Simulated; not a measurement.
# In2Pt3S2, PBE: a self-consistent calculation at fixed positions

Program: an electronic-structure code (development build), plane waves with its own PAW datasets. The cell is a known structure type with other elements put in, then strained and with its atoms displaced. It was generated, and needn't be a real material.

## Input

Lengths are in Å, energies in eV and positions fractional. Keys for the starting density, mixing and convergence are left out.

```yaml
crystal:
  lattice:
    - [-0.001351, -3.203363, 4.605049]
    - [2.710328, -1.691619, -4.598108]
    - [3.079579, 1.695543, 4.599139]
  atoms:
    - { symbol: In, position: [0.971044, 0.979454, 0.993516] }
    - { symbol: Pt, position: [0.974466, 0.503268, 0.535112] }
    - { symbol: Pt, position: [0.496248, 0.959192, 0.460284] }
    - { symbol: Pt, position: [0.003792, 0.999184, 0.494465] }
    - { symbol: S, position: [0.712069, 0.289155, 0.886613] }
    - { symbol: S, position: [0.297274, 0.734071, 0.123338] }
    - { symbol: In, position: [0.552116, 0.521794, 0.533292] }
kpoints:
  mp_grid: { grid: [4, 4, 4], shift: [0.5, 0.0, 0.0] }
magnetization:
  spin_polarized: false
scf:
  occupations: { method: fermi_dirac }
  lower_state_search: "off"
hamiltonian:
  pseudopotentials: { kind: paw }
  xc: pbe
basis:
  ecutwfc: 420
```

## Result

- Free energy: -50570.2104 eV per cell, -7224.3158 eV per atom (its zero depends on the PAW datasets)
- Energy extrapolated to zero smearing: -50570.1524 eV per cell
- Valence electrons: 92
- k-points at the start of the run: 32
- Spin: not polarised

Electrons near each atom are the smooth valence density's integral over a sphere (radii in Å: In 1.40, Pt 1.40, S 1.32). The spheres may overlap, only waves up to 11 Å⁻¹ are summed, and the values aren't ionic charges.

| Atom | Electrons |
|---|---|
| In 1 | 11.41 |
| Pt 2 | 17.21 |
| Pt 3 | 17.17 |
| Pt 4 | 17.18 |
| S 5 | 5.36 |
| S 6 | 5.53 |
| In 7 | 11.64 |

Long-wave Fourier components of the smooth valence density, as its integral over the cell times exp(-iG·r), in electrons:

| h k l | d, Å | Re | Im |
|---|---|---|---|
| 0 0 1 | 4.801 | -36.4 | 1.40 |
| 1 -1 1 | 4.601 | 11.9 | 4.34 |
| 1 0 0 | 4.597 | 12.3 | 6.71 |
| 0 1 0 | 4.593 | 12.4 | 6.75 |
| 1 -1 0 | 4.028 | -1.19 | -1.30 |
| 1 0 1 | 4.026 | -3.15 | 1.97 |
| 0 1 -1 | 4.016 | -1.04 | 4.69 |
| 0 1 1 | 2.892 | 7.08 | -9.59 |
| 1 -1 2 | 2.892 | 5.00 | -2.93 |
| 1 0 -1 | 2.891 | 6.59 | -5.57 |
| 2 -1 1 | 2.805 | 6.23 | -1.77 |
| 1 -2 1 | 2.800 | 7.72 | -3.94 |
| 1 1 0 | 2.797 | 7.69 | -5.84 |
| 1 -1 -1 | 2.478 | 3.50 | -0.30 |

This state isn't known to be the ground state.
